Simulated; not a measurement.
# EuGeS4Li2, PBE +U: a self-consistent calculation at fixed positions

Program: an electronic-structure code (development build), plane waves with its own PAW datasets. The cell is strained, with displaced atoms. It was generated, and needn't be a real material.

## Input

Lengths are in Å, energies in eV and positions fractional. Keys for the starting density, mixing and convergence are left out.

```yaml
crystal:
  lattice:
    - [-3.04397, 3.159714, 3.503407]
    - [3.253472, -3.332603, 3.828593]
    - [3.147107, 3.43574, -3.650432]
  atoms:
    - { symbol: Eu, position: [0.00061, 0.978152, 0.970117], spin: 7.0 }
    - { symbol: Ge, position: [0.514795, 0.513022, 0.012718] }
    - { symbol: S, position: [0.458315, 0.44548, 0.62383] }
    - { symbol: S, position: [0.577615, 0.151933, 0.03966] }
    - { symbol: S, position: [0.851608, 0.855063, 0.399518] }
    - { symbol: S, position: [0.094605, 0.520978, 0.95918] }
    - { symbol: Li, position: [0.722451, 0.229431, 0.480749] }
    - { symbol: Li, position: [0.224627, 0.72135, 0.48384] }
kpoints:
  mp_grid: { grid: [4, 4, 4], shift: [0.5, 0.5, 0.0] }
magnetization:
  spin_polarized: true
scf:
  occupations: { method: fermi_dirac }
hamiltonian:
  pseudopotentials: { kind: paw }
  xc: pbe
  hubbard:
    sites: [{ species: Eu, l: f, u_eff: 7.15 }]
    projectors: all-electron-ortho-atomic
basis:
  ecutwfc: 420
```

## Result

- Free energy: -17087.6951 eV per cell, -2135.9619 eV per atom (its zero depends on the PAW datasets)
- Energy extrapolated to zero smearing: -17087.6951 eV per cell
- Valence electrons: 61
- k-points at the start of the run: 32
- Spin: collinear
- Total spin moment of the cell: about 7.0 μB

Electrons near each atom are the smooth valence density's integral over a sphere (radii in Å: Eu 1.40, Ge 1.40, S 1.32, Li 1.40). The spheres may overlap, only waves up to 11 Å⁻¹ are summed, and the values aren't ionic charges. The spin moments are the program's own, from other spheres that don't overlap.

| Atom | Electrons | Spin moment, μB |
|---|---|---|
| Eu 1 | 14.86 | 6.85 |
| Ge 2 | 13.60 | 0.00 |
| S 3 | 5.57 | -0.01 |
| S 4 | 5.41 | -0.02 |
| S 5 | 5.53 | -0.01 |
| S 6 | 5.40 | -0.01 |
| Li 7 | 3.18 | 0.00 |
| Li 8 | 2.70 | 0.00 |

Eigenvalues of the Hubbard occupation matrices (spin up; spin down):

- Eu 1 4f: 0.99 1.00 1.00 1.00 1.00 1.00 1.00; 0.00 0.00 0.00 0.00 0.00 0.00 0.00

Long-wave Fourier components of the smooth valence density, as its integral over the cell times exp(-iG·r), in electrons:

| h k l | d, Å | Re | Im |
|---|---|---|---|
| 0 1 -1 | 5.015 | -1.41 | 1.02 |
| 0 1 0 | 4.956 | -2.02 | 1.68 |
| 1 0 0 | 4.785 | -0.37 | 3.08 |
| 1 0 -1 | 4.682 | -2.15 | -2.16 |
| 0 0 1 | 4.666 | 21.6 | 1.53 |
| 1 -1 0 | 4.511 | 20.4 | -2.25 |
| 1 1 -1 | 3.659 | 12.7 | -2.99 |
| 1 -1 1 | 3.294 | 13.8 | 0.54 |
| 1 -1 -1 | 3.195 | 14.3 | -3.26 |
| 0 2 -1 | 2.949 | 23.5 | -8.16 |
| 1 1 0 | 2.891 | 21.4 | 8.81 |
| 1 1 -2 | 2.867 | 20.5 | 5.66 |
| 0 1 -2 | 2.766 | 2.81 | -5.65 |
| 1 -2 1 | 2.751 | -0.33 | -4.61 |

This state isn't known to be the ground state.
